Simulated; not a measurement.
# Zr4O8, a composed functional: a self-consistent calculation at fixed positions

Program: an electronic-structure code (development build), plane waves with its own PAW datasets. The cell matches entry 2300203 of the Crystallography Open Database, at 1.045 times its volume per atom.

## Input

Lengths are in Å, energies in eV and positions fractional. Keys for the starting density, mixing and convergence are left out.

```yaml
crystal:
  lattice:
    - [5.28934694, 0.0, 0.0]
    - [0.0, 5.03974415, 0.0]
    - [-0.95181864, 0.0, 5.31127342]
  atoms:
    - { symbol: Zr, position: [0.2758, 0.0411, 0.2082] }
    - { symbol: Zr, position: [0.7242, 0.5411, 0.2918] }
    - { symbol: Zr, position: [0.7242, 0.9589, 0.7918] }
    - { symbol: Zr, position: [0.2758, 0.4589, 0.7082] }
    - { symbol: O, position: [0.0703, 0.3359, 0.3406] }
    - { symbol: O, position: [0.9297, 0.8359, 0.1594] }
    - { symbol: O, position: [0.9297, 0.6641, 0.6594] }
    - { symbol: O, position: [0.0703, 0.1641, 0.8406] }
    - { symbol: O, position: [0.4423, 0.7549, 0.4789] }
    - { symbol: O, position: [0.5577, 0.2549, 0.0211] }
    - { symbol: O, position: [0.5577, 0.2451, 0.5211] }
    - { symbol: O, position: [0.4423, 0.7451, 0.9789] }
kpoints:
  mp_grid: { grid: [4, 4, 4], shift: [0.5, 0.5, 0.0] }
magnetization:
  spin_polarized: false
scf:
  occupations: { method: fermi_dirac }
  lower_state_search: "off"
hamiltonian:
  pseudopotentials: { kind: paw }
  xc:
    exchange: { pbe: { weight: 1.0, kappa: 1.147, mu: 0.2456 } }
    correlation: pbe
basis:
  ecutwfc: 420
```

## Result

- Free energy: -21406.1332 eV per cell, -1783.8444 eV per atom (its zero depends on the PAW datasets)
- Energy extrapolated to zero smearing: -21406.1332 eV per cell
- Valence electrons: 96
- k-points at the start of the run: 16
- Spin: not polarised

Electrons near each atom are the smooth valence density's integral over a sphere (radii in Å: Zr 1.40, O 0.95). The spheres may overlap, only waves up to 11 Å⁻¹ are summed, and the values aren't ionic charges.

| Atom | Electrons |
|---|---|
| Zr 1 | 10.31 |
| Zr 2 | 10.31 |
| Zr 3 | 10.31 |
| Zr 4 | 10.31 |
| O 5 | 5.80 |
| O 6 | 5.80 |
| O 7 | 5.80 |
| O 8 | 5.80 |
| O 9 | 5.79 |
| O 10 | 5.79 |
| O 11 | 5.79 |
| O 12 | 5.79 |

Long-wave Fourier components of the smooth valence density, as its integral over the cell times exp(-iG·r), in electrons:

| h k l | d, Å | Re | Im |
|---|---|---|---|
| 1 0 0 | 5.206 | -6.35 | 0.00 |
| 0 1 1 | 3.656 | 12.1 | 0.00 |
| 0 1 -1 | 3.656 | 12.1 | 0.00 |
| 1 1 0 | 3.621 | -7.34 | 0.00 |
| 1 -1 0 | 3.621 | 7.34 | 0.00 |
| 1 1 -1 | 3.179 | 23.7 | 0.00 |
| 1 -1 -1 | 3.179 | 23.7 | 0.00 |
| 1 1 1 | 2.834 | -13.0 | 0.00 |
| 1 -1 1 | 2.834 | -13.0 | 0.00 |
| 0 0 2 | 2.656 | -8.44 | 0.00 |
| 2 0 0 | 2.603 | 4.14 | 0.00 |
| 1 0 -2 | 2.555 | -16.4 | 0.00 |
| 0 2 0 | 2.520 | -7.16 | 0.00 |
| 0 1 2 | 2.349 | 5.56 | 0.00 |

This state isn't known to be the ground state.
